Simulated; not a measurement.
# FSO3Li2, r2SCAN: a self-consistent calculation at fixed positions

Program: an electronic-structure code (development build), plane waves with its own PAW datasets. The system is an isolated atom, molecule or cluster in a periodic box.

## Input

Lengths are in Å, energies in eV and positions fractional. Keys for the starting density, mixing and convergence are left out.

```yaml
crystal:
  lattice:
    - [15.974122, 0.0, 0.0]
    - [0.0, 15.974122, 0.0]
    - [0.0, 0.0, 15.974122]
  atoms:
    - { symbol: F, position: [0.5, 0.5, 0.5] }
    - { symbol: S, position: [0.509198925, 0.5, 0.401221728] }
    - { symbol: O, position: [0.553451741, 0.577562604, 0.385128995] }
    - { symbol: O, position: [0.553451741, 0.422437396, 0.385128995] }
    - { symbol: O, position: [0.421945218, 0.5, 0.369702826] }
    - { symbol: Li, position: [0.622797481, 0.351722837, 0.315044669] }
    - { symbol: Li, position: [0.622797481, 0.648277163, 0.315044669] }
kpoints:
  mp_grid: { grid: [1, 1, 1], shift: [0.0, 0.0, 0.0] }
magnetization:
  spin_polarized: false
scf:
  occupations: { method: gaussian, width: 0.0322 }
  lower_state_search: "off"
hamiltonian:
  pseudopotentials: { kind: paw }
  xc: r2scan
total_charge: -1
basis:
  ecutwfc: 500
```

## Result

- Free energy: -3830.7149 eV per cell, -547.2450 eV per atom (its zero depends on the PAW datasets)
- Energy extrapolated to zero smearing: -3830.7149 eV per cell
- Valence electrons: 38
- k-points at the start of the run: 1
- Spin: not polarised

Electrons near each atom are the smooth valence density's integral over a sphere (radii in Å: F 0.96, S 1.32, O 0.95, Li 1.40). The spheres may overlap, only waves up to 11 Å⁻¹ are summed, and the values aren't ionic charges.

| Atom | Electrons |
|---|---|
| F 1 | 6.83 |
| S 2 | 9.94 |
| O 3 | 5.99 |
| O 4 | 5.99 |
| O 5 | 5.89 |
| Li 6 | 2.51 |
| Li 7 | 2.51 |

Long-wave Fourier components of the smooth valence density, as its integral over the cell times exp(-iG·r), in electrons:

| h k l | d, Å | Re | Im |
|---|---|---|---|
| 0 0 1 | 15.974 | -27.1 | -21.5 |
| 0 1 0 | 15.974 | -33.1 | 0.00 |
| 1 0 0 | 15.974 | -33.7 | 5.81 |
| 0 1 1 | 11.295 | 24.7 | 17.7 |
| 0 1 -1 | 11.295 | 24.7 | -17.7 |
| 1 0 1 | 11.295 | 29.5 | 15.5 |
| 1 0 -1 | 11.295 | 20.5 | -20.9 |
| 1 1 0 | 11.295 | 30.0 | -3.30 |
| 1 -1 0 | 11.295 | 30.0 | -3.30 |
| 1 1 1 | 9.223 | -25.5 | -13.8 |
| 1 1 -1 | 9.223 | -20.5 | 17.2 |
| 1 -1 1 | 9.223 | -25.5 | -13.8 |
| 1 -1 -1 | 9.223 | -20.5 | 17.2 |
| 0 0 2 | 7.987 | 5.79 | 26.0 |

This state isn't known to be the ground state.
